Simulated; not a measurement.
# Mn2O4, PBE: a self-consistent calculation at fixed positions

Program: an electronic-structure code (development build), plane waves with its own PAW datasets. The cell is a known structure type with other elements put in, at an estimated volume. It was generated, and needn't be a real material.

## Input

Lengths are in Å, energies in eV and positions fractional. Keys for the starting density, mixing and convergence are left out.

```yaml
crystal:
  lattice:
    - [4.52316929, 0.0, 0.0]
    - [0.0, 4.52316929, 0.0]
    - [0.0, 0.0, 2.97331292]
  atoms:
    - { symbol: Mn, position: [0.0, 0.0, 0.0], spin: 4.5 }
    - { symbol: Mn, position: [0.5, 0.5, 0.5], spin: -4.5 }
    - { symbol: O, position: [0.304, 0.304, 0.0] }
    - { symbol: O, position: [0.696, 0.696, 0.0] }
    - { symbol: O, position: [0.804, 0.196, 0.5] }
    - { symbol: O, position: [0.196, 0.804, 0.5] }
kpoints:
  mp_grid: { grid: [4, 4, 6], shift: [0.5, 0.5, 0.5] }
magnetization:
  spin_polarized: true
scf:
  occupations: { method: fermi_dirac, width: 0.0135 }
hamiltonian:
  pseudopotentials: { kind: paw }
  xc: pbe
basis:
  ecutwfc: 420
```

## Result

- Free energy: -10067.3729 eV per cell, -1677.8955 eV per atom (its zero depends on the PAW datasets)
- Energy extrapolated to zero smearing: -10067.3724 eV per cell
- Valence electrons: 54
- k-points at the start of the run: 18
- Spin: collinear
- Total spin moment of the cell: about 0.0 μB

Electrons near each atom are the smooth valence density's integral over a sphere (radii in Å: Mn 1.40, O 0.95). The spheres may overlap, only waves up to 11 Å⁻¹ are summed, and the values aren't ionic charges. The spin moments are the program's own, from other spheres that don't overlap.

| Atom | Electrons | Spin moment, μB |
|---|---|---|
| Mn 1 | 15.31 | 2.36 |
| Mn 2 | 15.31 | -2.36 |
| O 3 | 5.65 | -0.04 |
| O 4 | 5.65 | -0.04 |
| O 5 | 5.65 | 0.04 |
| O 6 | 5.65 | 0.04 |

Long-wave Fourier components of the smooth valence density, as its integral over the cell times exp(-iG·r), in electrons:

| h k l | d, Å | Re | Im |
|---|---|---|---|
| 1 1 0 | 3.198 | 23.0 | 0.00 |
| 1 -1 0 | 3.198 | 23.0 | 0.00 |
| 0 1 1 | 2.485 | 12.8 | 0.00 |
| 0 1 -1 | 2.485 | 12.8 | 0.00 |
| 1 0 1 | 2.485 | 12.8 | 0.00 |
| 1 0 -1 | 2.485 | 12.8 | 0.00 |
| 0 2 0 | 2.262 | 5.91 | 0.00 |
| 2 0 0 | 2.262 | 5.91 | 0.00 |
| 1 1 1 | 2.178 | -11.9 | 0.00 |
| 1 1 -1 | 2.178 | -11.9 | 0.00 |
| 1 -1 1 | 2.178 | 11.9 | 0.00 |
| 1 -1 -1 | 2.178 | 11.9 | 0.00 |
| 1 2 0 | 2.023 | 7.22 | 0.00 |
| 1 -2 0 | 2.023 | -7.22 | 0.00 |

This state isn't known to be the ground state.
